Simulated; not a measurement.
# Te2, PBE: a self-consistent calculation at fixed positions

Program: an electronic-structure code (development build), plane waves with its own PAW datasets. The system is an isolated atom, molecule or cluster in a periodic box.

## Input

Lengths are in Å, energies in eV and positions fractional. Keys for the starting density, mixing and convergence are left out.

```yaml
crystal:
  lattice:
    - [9.305322, 0.0, 0.0]
    - [0.0, 9.306761, 0.0]
    - [0.0, 0.0, 6.590468]
  atoms:
    - { symbol: Te, position: [0.695975, 0.612678, 0.779] }
    - { symbol: Te, position: [0.898511, 0.884421, 0.845522] }
kpoints:
  mp_grid: { grid: [1, 1, 1], shift: [0.0, 0.0, 0.0] }
magnetization:
  spin_polarized: false
scf:
  occupations: { method: fermi_dirac }
  lower_state_search: "off"
hamiltonian:
  pseudopotentials: { kind: paw }
  xc: pbe
basis:
  ecutwfc: 420
```

## Result

- Free energy: -13956.9740 eV per cell, -6978.4870 eV per atom (its zero depends on the PAW datasets)
- Energy extrapolated to zero smearing: -13956.8353 eV per cell
- Valence electrons: 32
- k-points at the start of the run: 1
- Spin: not polarised

Electrons near each atom are the smooth valence density's integral over a sphere (radii in Å: Te 1.40). The spheres may overlap, only waves up to 11 Å⁻¹ are summed, and the values aren't ionic charges.

| Atom | Electrons |
|---|---|
| Te 1 | 13.81 |
| Te 2 | 13.81 |

Long-wave Fourier components of the smooth valence density, as its integral over the cell times exp(-iG·r), in electrons:

| h k l | d, Å | Re | Im |
|---|---|---|---|
| 0 1 0 | 9.307 | -0.18 | 19.7 |
| 1 0 0 | 9.305 | 7.04 | 23.0 |
| 0 0 1 | 6.590 | 10.4 | 25.3 |
| 1 1 0 | 6.580 | -2.33 | 0.69 |
| 1 -1 0 | 6.580 | 26.0 | -8.19 |
| 0 1 1 | 5.378 | -12.0 | 4.81 |
| 0 1 -1 | 5.378 | 19.4 | 8.19 |
| 1 0 1 | 5.378 | -13.5 | 11.1 |
| 1 0 -1 | 5.378 | 23.8 | 2.25 |
| 1 1 1 | 4.657 | 1.92 | 2.38 |
| 1 1 -1 | 4.657 | -0.74 | 7.15 |
| 1 -1 1 | 4.657 | 15.9 | 18.9 |
| 1 -1 -1 | 4.657 | 1.92 | -22.4 |
| 0 2 0 | 4.653 | 3.26 | 0.06 |

This state isn't known to be the ground state.
